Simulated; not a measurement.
# BaAlMgH, PBE: a self-consistent calculation at fixed positions

Program: an electronic-structure code (development build), plane waves with its own PAW datasets. The cell is a known structure type with other elements put in, then strained and with its atoms displaced. It was generated, and needn't be a real material.

## Input

Lengths are in Å, energies in eV and positions fractional. Keys for the starting density, mixing and convergence are left out.

```yaml
crystal:
  lattice:
    - [2.036326, 3.811317, 0.002174]
    - [-2.186513, 3.898028, -0.053048]
    - [0.066295, -0.035262, 5.155714]
  atoms:
    - { symbol: Ba, position: [0.02453, 0.956562, 0.014744] }
    - { symbol: Al, position: [0.656862, 0.67728, 0.54337] }
    - { symbol: Mg, position: [0.328849, 0.336509, 0.445701] }
    - { symbol: H, position: [0.665724, 0.675266, 0.874658] }
kpoints:
  mp_grid: { grid: [5, 5, 4], shift: [0.0, 0.0, 0.0] }
magnetization:
  spin_polarized: false
scf:
  occupations: { method: fermi_dirac }
  lower_state_search: "off"
hamiltonian:
  pseudopotentials: { kind: paw }
  xc: pbe
basis:
  ecutwfc: 420
```

## Result

- Free energy: -8426.2373 eV per cell, -2106.5593 eV per atom (its zero depends on the PAW datasets)
- Energy extrapolated to zero smearing: -8426.1893 eV per cell
- Valence electrons: 24
- k-points at the start of the run: 51
- Spin: not polarised

Electrons near each atom are the smooth valence density's integral over a sphere (radii in Å: Ba 1.40, Al 1.40, Mg 1.40, H 0.66). The spheres may overlap, only waves up to 11 Å⁻¹ are summed, and the values aren't ionic charges.

| Atom | Electrons |
|---|---|
| Ba 1 | 7.44 |
| Al 2 | 2.23 |
| Mg 3 | 9.19 |
| H 4 | 0.68 |

Long-wave Fourier components of the smooth valence density, as its integral over the cell times exp(-iG·r), in electrons:

| h k l | d, Å | Re | Im |
|---|---|---|---|
| 0 0 1 | 5.154 | -2.69 | -2.40 |
| 1 1 0 | 3.852 | -0.02 | 5.68 |
| 0 1 0 | 3.764 | -0.16 | -3.63 |
| 1 0 0 | 3.640 | 0.02 | -5.94 |
| 1 1 -1 | 3.104 | 4.34 | -5.93 |
| 0 1 -1 | 3.083 | 9.47 | 6.07 |
| 1 1 1 | 3.067 | 9.55 | -4.87 |
| 0 1 1 | 2.999 | 4.18 | 7.33 |
| 1 0 1 | 2.996 | 3.85 | 5.90 |
| 1 0 -1 | 2.951 | 8.99 | 4.94 |
| 0 0 2 | 2.577 | 7.79 | 4.35 |
| 1 2 0 | 2.233 | 8.05 | 0.48 |
| 2 1 0 | 2.156 | 7.80 | 0.14 |
| 0 1 -2 | 2.156 | -3.85 | -1.21 |

This state isn't known to be the ground state.
